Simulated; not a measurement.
# NH, r2SCAN: a self-consistent calculation at fixed positions

Program: an electronic-structure code (development build), plane waves with its own PAW datasets. The system is an isolated atom, molecule or cluster in a periodic box.

## Input

Lengths are in Å, energies in eV and positions fractional. Keys for the starting density, mixing and convergence are left out.

```yaml
crystal:
  lattice:
    - [9.644595, 0.0, 0.0]
    - [0.0, 9.567529, 0.0]
    - [0.0, 0.0, 9.622186]
  atoms:
    - { symbol: "N", position: [0.461864747, 0.46496579, 0.489842943], spin: 2.0 }
    - { symbol: H, position: [0.538135253, 0.53503421, 0.510157057] }
kpoints:
  mp_grid: { grid: [1, 1, 1], shift: [0.0, 0.0, 0.0] }
magnetization:
  spin_polarized: true
scf:
  occupations: { method: fermi_dirac }
hamiltonian:
  pseudopotentials: { kind: paw }
  xc: r2scan
basis:
  ecutwfc: 500
```

## Result

- Free energy: -397.2949 eV per cell, -198.6474 eV per atom (its zero depends on the PAW datasets)
- Energy extrapolated to zero smearing: -397.2949 eV per cell
- Valence electrons: 6
- k-points at the start of the run: 1
- Spin: collinear
- Total spin moment of the cell: about 2.0 μB

Electrons near each atom are the smooth valence density's integral over a sphere (radii in Å: N 1.02, H 0.66). The spheres may overlap, only waves up to 11 Å⁻¹ are summed, and the values aren't ionic charges. The spin moments are the program's own, from other spheres that don't overlap.

| Atom | Electrons | Spin moment, μB |
|---|---|---|
| N 1 | 4.52 | 0.49 |
| H 2 | 0.99 | -0.01 |

Long-wave Fourier components of the smooth valence density, as its integral over the cell times exp(-iG·r), in electrons:

| h k l | d, Å | Re | Im |
|---|---|---|---|
| 1 0 0 | 9.645 | -5.55 | -1.04 |
| 0 0 1 | 9.622 | -5.72 | -0.28 |
| 0 1 0 | 9.568 | -5.58 | -0.96 |
| 1 0 1 | 6.812 | 5.20 | 1.25 |
| 1 0 -1 | 6.812 | 5.39 | 0.73 |
| 1 1 0 | 6.792 | 4.85 | 1.84 |
| 1 -1 0 | 6.792 | 5.47 | 0.08 |
| 0 1 1 | 6.785 | 5.23 | 1.17 |
| 0 1 -1 | 6.785 | 5.40 | 0.65 |
| 1 1 1 | 5.549 | -4.47 | -1.97 |
| 1 1 -1 | 5.549 | -4.80 | -1.53 |
| 1 -1 1 | 5.549 | -5.22 | -0.33 |
| 1 -1 -1 | 5.549 | -5.23 | 0.18 |
| 2 0 0 | 4.822 | 4.41 | 1.73 |

This state isn't known to be the ground state.
